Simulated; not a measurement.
# Br2N2Hf2, PBE with spin-orbit coupling: a self-consistent calculation at fixed positions

Program: an electronic-structure code (development build), plane waves with its own PAW datasets. The cell is strained, with displaced atoms. It was generated, and needn't be a real material.

## Input

Lengths are in Å, energies in eV and positions fractional. Keys for the starting density, mixing and convergence are left out.

```yaml
crystal:
  lattice:
    - [4.010643, 0.009183, 0.050545]
    - [0.007944, 3.735436, 0.056366]
    - [0.106136, 0.136827, 8.805713]
  atoms:
    - { symbol: Br, position: [0.214808, 0.253973, 0.348973] }
    - { symbol: Br, position: [0.759931, 0.720184, 0.664726] }
    - { symbol: "N", position: [0.233103, 0.25364, 0.955174] }
    - { symbol: "N", position: [0.744914, 0.744012, 0.035583] }
    - { symbol: Hf, position: [0.259376, 0.791894, 0.097346] }
    - { symbol: Hf, position: [0.730279, 0.27246, 0.888722] }
kpoints:
  mp_grid: { grid: [5, 5, 2], shift: [0.0, 0.5, 0.0] }
magnetization:
  noncollinear: true
  spin_orbit: true
scf:
  occupations: { method: gaussian, width: 0.26 }
hamiltonian:
  pseudopotentials: { kind: paw_fr }
  xc: pbe
basis:
  ecutwfc: 420
```

## Result

- Free energy: -37824.3337 eV per cell, -6304.0556 eV per atom (its zero depends on the PAW datasets)
- Energy extrapolated to zero smearing: -37824.3337 eV per cell
- Valence electrons: 76
- k-points at the start of the run: 26
- Spin: spinor wavefunctions, with every site's spin moment under 0.01 μB

Electrons near each atom are the smooth valence density's integral over a sphere (radii in Å: Br 1.40, N 1.02, Hf 1.40). The spheres may overlap, only waves up to 11 Å⁻¹ are summed, and the values aren't ionic charges.

| Atom | Electrons |
|---|---|
| Br 1 | 6.06 |
| Br 2 | 6.15 |
| N 3 | 5.05 |
| N 4 | 5.03 |
| Hf 5 | 24.18 |
| Hf 6 | 24.19 |

Long-wave Fourier components of the smooth valence density, as its integral over the cell times exp(-iG·r), in electrons:

| h k l | d, Å | Re | Im |
|---|---|---|---|
| 0 0 1 | 8.801 | 41.1 | 2.23 |
| 0 0 2 | 4.400 | 14.6 | 1.79 |
| 1 0 0 | 4.010 | -2.20 | 0.01 |
| 0 1 0 | 3.734 | 1.22 | -0.56 |
| 1 0 1 | 3.683 | -31.0 | -2.03 |
| 1 0 -1 | 3.615 | 24.5 | 0.42 |
| 0 1 1 | 3.476 | 20.5 | -4.08 |
| 0 1 -1 | 3.400 | -16.1 | 5.94 |
| 1 0 2 | 3.001 | -25.6 | -3.70 |
| 0 0 3 | 2.933 | -2.53 | -2.01 |
| 1 0 -2 | 2.928 | 23.7 | -2.67 |
| 0 1 2 | 2.891 | 41.3 | -3.61 |
| 0 1 -2 | 2.805 | -37.7 | 8.43 |
| 1 1 0 | 2.738 | 20.6 | -6.75 |

This state isn't known to be the ground state.
